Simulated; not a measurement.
# Eu2Mo4, a composed functional: a self-consistent calculation at fixed positions

Program: an electronic-structure code (development build), plane waves with its own PAW datasets. The cell is a known structure type with other elements put in, then strained and with its atoms displaced. It was generated, and needn't be a real material.

## Input

Lengths are in Å, energies in eV and positions fractional. Keys for the starting density, mixing and convergence are left out.

```yaml
crystal:
  lattice:
    - [0.013428, 4.173223, 4.166981]
    - [4.176809, 0.009162, 4.171247]
    - [4.178231, 4.178912, 0.007739]
  atoms:
    - { symbol: Eu, position: [0.016621, 0.994185, 0.988734] }
    - { symbol: Eu, position: [0.247964, 0.24802, 0.244296] }
    - { symbol: Mo, position: [0.620973, 0.619781, 0.634402] }
    - { symbol: Mo, position: [0.119974, 0.630278, 0.619172] }
    - { symbol: Mo, position: [0.61853, 0.626923, 0.129048] }
    - { symbol: Mo, position: [0.610086, 0.143112, 0.621718] }
kpoints:
  mp_grid: { grid: [4, 4, 4], shift: [0.5, 0.5, 0.0] }
magnetization:
  spin_polarized: false
scf:
  occupations: { method: fermi_dirac, width: 0.0141 }
  lower_state_search: "off"
hamiltonian:
  pseudopotentials: { kind: paw }
  xc: { exchange: rpw86, correlation: lda }
basis:
  ecutwfc: 420
```

## Result

- Free energy: -37963.1691 eV per cell, -6327.1949 eV per atom (its zero depends on the PAW datasets)
- Energy extrapolated to zero smearing: -37963.1639 eV per cell
- Valence electrons: 90
- k-points at the start of the run: 32
- Spin: not polarised

Electrons near each atom are the smooth valence density's integral over a sphere (radii in Å: Eu 1.40, Mo 1.40). The spheres may overlap, only waves up to 11 Å⁻¹ are summed, and the values aren't ionic charges.

| Atom | Electrons |
|---|---|
| Eu 1 | 14.75 |
| Eu 2 | 14.75 |
| Mo 3 | 12.45 |
| Mo 4 | 12.45 |
| Mo 5 | 12.45 |
| Mo 6 | 12.45 |

Long-wave Fourier components of the smooth valence density, as its integral over the cell times exp(-iG·r), in electrons:

| h k l | d, Å | Re | Im |
|---|---|---|---|
| 1 1 1 | 4.826 | -2.82 | -2.62 |
| 0 0 1 | 4.814 | -2.05 | 3.07 |
| 0 1 0 | 4.812 | -3.01 | 2.07 |
| 1 0 0 | 4.805 | -3.18 | -0.09 |
| 1 0 1 | 4.171 | -0.03 | -0.96 |
| 0 1 1 | 4.171 | 1.05 | 0.67 |
| 1 1 0 | 4.165 | 1.09 | -1.12 |
| 1 1 2 | 2.955 | 18.8 | 2.94 |
| 1 2 1 | 2.951 | 18.9 | 1.66 |
| 2 1 1 | 2.949 | 18.8 | 0.10 |
| 0 1 -1 | 2.946 | 18.9 | 0.55 |
| 1 -1 0 | 2.944 | 18.9 | -3.04 |
| 1 0 -1 | 2.943 | 18.7 | -1.14 |
| 1 2 2 | 2.519 | 16.9 | -16.8 |

This state isn't known to be the ground state.
